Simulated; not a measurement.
# In2Co3S2, r2SCAN: a self-consistent calculation at fixed positions

Program: an electronic-structure code (development build), plane waves with its own PAW datasets. The cell matches entry 7221270 of the Crystallography Open Database, at 0.964 times its volume per atom.

## Input

Lengths are in Å, energies in eV and positions fractional. Keys for the starting density, mixing and convergence are left out.

```yaml
crystal:
  lattice:
    - [5.42544656, 0.0, 0.0]
    - [2.88387903, 4.59551551, 0.0]
    - [2.88387903, 1.59494163, 4.30985757]
  atoms:
    - { symbol: In, position: [0.0, 0.0, 0.0] }
    - { symbol: Co, position: [0.5, 0.0, 0.0] }
    - { symbol: Co, position: [0.0, 0.5, 0.0] }
    - { symbol: Co, position: [0.0, 0.0, 0.5] }
    - { symbol: S, position: [0.279, 0.279, 0.279] }
    - { symbol: S, position: [0.721, 0.721, 0.721] }
    - { symbol: In, position: [0.5, 0.5, 0.5] }
kpoints:
  mp_grid: { grid: [4, 4, 4], shift: [0.5, 0.5, 0.5] }
magnetization:
  spin_polarized: true
scf:
  occupations: { method: fermi_dirac }
hamiltonian:
  pseudopotentials: { kind: paw }
  xc: r2scan
basis:
  ecutwfc: 500
```

## Result

- Free energy: -28432.2109 eV per cell, -4061.7444 eV per atom (its zero depends on the PAW datasets)
- Energy extrapolated to zero smearing: -28432.1677 eV per cell
- Valence electrons: 89
- k-points at the start of the run: 10
- Spin: collinear
- Total spin moment of the cell: about 3.0 μB

Electrons near each atom are the smooth valence density's integral over a sphere (radii in Å: In 1.40, Co 1.39, S 1.32). The spheres may overlap, only waves up to 11 Å⁻¹ are summed, and the values aren't ionic charges. The spin moments are the program's own, from other spheres that don't overlap.

| Atom | Electrons | Spin moment, μB |
|---|---|---|
| In 1 | 11.45 | -0.03 |
| Co 2 | 17.24 | 1.10 |
| Co 3 | 17.24 | 1.10 |
| Co 4 | 17.24 | 1.10 |
| S 5 | 5.70 | -0.03 |
| S 6 | 5.70 | -0.03 |
| In 7 | 11.64 | -0.05 |

Long-wave Fourier components of the smooth valence density, as its integral over the cell times exp(-iG·r), in electrons:

| h k l | d, Å | Re | Im |
|---|---|---|---|
| 1 1 1 | 4.499 | -39.9 | 0.00 |
| 0 0 1 | 4.310 | 13.1 | 0.00 |
| 0 1 0 | 4.310 | 13.1 | 0.00 |
| 1 0 0 | 4.310 | 13.1 | 0.00 |
| 1 1 0 | 3.772 | -2.64 | 0.00 |
| 0 1 1 | 3.772 | -2.64 | 0.00 |
| 1 0 1 | 3.772 | -2.64 | 0.00 |
| 1 2 1 | 2.710 | 4.99 | 0.00 |
| 1 1 2 | 2.710 | 4.99 | 0.00 |
| 2 1 1 | 2.710 | 4.99 | 0.00 |
| 0 1 -1 | 2.626 | 5.53 | 0.00 |
| 1 0 -1 | 2.626 | 5.53 | 0.00 |
| 1 -1 0 | 2.626 | 5.53 | 0.00 |
| 1 2 2 | 2.321 | 8.35 | 0.00 |

This state isn't known to be the ground state.
